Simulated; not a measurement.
# PdPtF6, a composed functional: a self-consistent calculation at fixed positions

Program: an electronic-structure code (development build), plane waves with its own PAW datasets. The cell is strained, with displaced atoms. It was generated, and needn't be a real material. It carries a charge of -2 e.

## Input

Lengths are in Å, energies in eV and positions fractional. Keys for the starting density, mixing and convergence are left out.

```yaml
crystal:
  lattice:
    - [5.254316, 0.05029, -0.04579]
    - [-2.583606, 4.389925, 0.073692]
    - [-0.072407, -2.887818, 4.769198]
  atoms:
    - { symbol: Pd, position: [0.003765, 0.99507, 0.994548] }
    - { symbol: Pt, position: [0.496165, 0.9864, 0.49666] }
    - { symbol: F, position: [0.275007, 0.163873, 0.732482] }
    - { symbol: F, position: [0.570144, 0.846503, 0.736124] }
    - { symbol: F, position: [0.8935, 0.462379, 0.732005] }
    - { symbol: F, position: [0.731705, 0.840375, 0.263044] }
    - { symbol: F, position: [0.42294, 0.156516, 0.265627] }
    - { symbol: F, position: [0.111766, 0.543477, 0.259882] }
kpoints:
  mp_grid: { grid: [3, 3, 2], shift: [0, 0, 0] }
magnetization:
  spin_polarized: false
scf:
  occupations: { method: fermi_dirac, width: 0.0223 }
hamiltonian:
  pseudopotentials: { kind: paw }
  xc:
    exchange: pbe
    correlation: pbe
    exx: { coeff: 0.105, omega: 0.15 }
total_charge: -2
basis:
  ecutwfc: 420
```

## Result

The hybrid ran on the mesh above. Its free energy and density were then corrected to a 4×5×4 mesh, by adding the change that a PBE run showed between the two meshes.

- Free energy: -24327.0721 eV per cell, -3040.8840 eV per atom (its zero depends on the PAW datasets)
- Valence electrons: 80
- k-points at the start of the run: 10
- Spin: not polarised

Electrons near each atom are the smooth valence density's integral over a sphere (radii in Å: Pd 1.40, Pt 1.40, F 0.96). The spheres may overlap, only waves up to 11 Å⁻¹ are summed, and the values aren't ionic charges.

| Atom | Electrons |
|---|---|
| Pd 1 | 17.37 |
| Pt 2 | 17.81 |
| F 3 | 6.77 |
| F 4 | 6.83 |
| F 5 | 6.76 |
| F 6 | 6.77 |
| F 7 | 6.79 |
| F 8 | 6.79 |

Long-wave Fourier components of the smooth valence density, as the integral over the cell of the density times exp(-iG·r), in electrons:

| h k l | d, Å | Re | Im |
|---|---|---|---|
| 0 0 1 | 4.801 | -2.83 | 0.18 |
| 1 0 0 | 4.337 | -2.38 | -1.04 |
| 1 -1 0 | 4.307 | -2.57 | -0.12 |
| 0 1 -1 | 4.193 | -2.78 | -0.53 |
| 1 0 -1 | 3.855 | 27.9 | -0.47 |
| 0 1 0 | 3.803 | 27.7 | 1.55 |
| 1 -1 1 | 3.756 | 27.2 | -0.88 |
| 1 -1 -1 | 2.844 | 20.9 | -1.20 |
| 1 0 1 | 2.820 | 20.7 | 0.37 |
| 0 1 -2 | 2.759 | 20.2 | -0.56 |
| 2 -1 0 | 2.627 | 4.78 | -1.06 |
| 1 1 -1 | 2.589 | 4.85 | 1.08 |
| 1 -2 1 | 2.546 | 5.36 | -2.12 |
| 0 1 1 | 2.439 | 3.63 | -0.13 |

This state isn't known to be the ground state.
